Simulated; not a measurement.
# YNaS2, a composed functional: a self-consistent calculation at fixed positions

Program: an electronic-structure code (development build), plane waves with its own PAW datasets. The cell is disordered. It was generated, and needn't be a real material.

## Input

Lengths are in Å, energies in eV and positions fractional. Keys for the starting density, mixing and convergence are left out.

```yaml
crystal:
  lattice:
    - [5.392112, 0.610131, -0.192637]
    - [-0.363213, 3.905649, 0.238868]
    - [0.633437, -0.525004, 4.553382]
  atoms:
    - { symbol: "Y", position: [0.653094, 0.62314, 0.191531] }
    - { symbol: Na, position: [0.122285, 0.953055, 0.519196] }
    - { symbol: S, position: [0.175186, 0.498747, 0.952056] }
    - { symbol: S, position: [0.575445, 0.091807, 0.733784] }
kpoints:
  mp_grid: { grid: [4, 5, 4], shift: [0.0, 0.5, 0.0] }
magnetization:
  spin_polarized: false
scf:
  occupations: { method: fermi_dirac }
  lower_state_search: "off"
hamiltonian:
  pseudopotentials: { kind: paw }
  xc:
    exchange: { pbe: { weight: 1.0, kappa: 0.53, mu: 0.1257 } }
    correlation: { pbe: { weight: 1.0, beta: 0.065 } }
basis:
  ecutwfc: 420
```

## Result

- Free energy: -7028.4435 eV per cell, -1757.1109 eV per atom (its zero depends on the PAW datasets)
- Energy extrapolated to zero smearing: -7028.4237 eV per cell
- Valence electrons: 32
- k-points at the start of the run: 42
- Spin: not polarised

Electrons near each atom are the smooth valence density's integral over a sphere (radii in Å: Y 1.40, Na 1.40, S 1.32). The spheres may overlap, only waves up to 11 Å⁻¹ are summed, and the values aren't ionic charges.

| Atom | Electrons |
|---|---|
| Y 1 | 8.66 |
| Na 2 | 8.31 |
| S 3 | 5.18 |
| S 4 | 5.21 |

Long-wave Fourier components of the smooth valence density, as its integral over the cell times exp(-iG·r), in electrons:

| h k l | d, Å | Re | Im |
|---|---|---|---|
| 1 0 0 | 5.407 | -0.94 | -0.89 |
| 0 0 1 | 4.599 | -1.10 | -0.39 |
| 0 1 0 | 3.920 | 1.62 | 4.76 |
| 1 0 1 | 3.669 | 0.17 | 4.92 |
| 1 0 -1 | 3.358 | -8.80 | 2.30 |
| 1 1 0 | 3.210 | 2.37 | -3.48 |
| 1 -1 0 | 3.139 | 4.55 | -4.64 |
| 0 1 -1 | 3.088 | -15.4 | -6.31 |
| 0 1 1 | 2.889 | -5.78 | 4.96 |
| 1 -1 1 | 2.731 | -2.63 | 0.73 |
| 2 0 0 | 2.704 | -1.39 | -14.2 |
| 1 1 -1 | 2.635 | -0.55 | 2.60 |
| 1 1 1 | 2.630 | -12.4 | 2.86 |
| 1 -1 -1 | 2.473 | -1.69 | 11.7 |

This state isn't known to be the ground state.
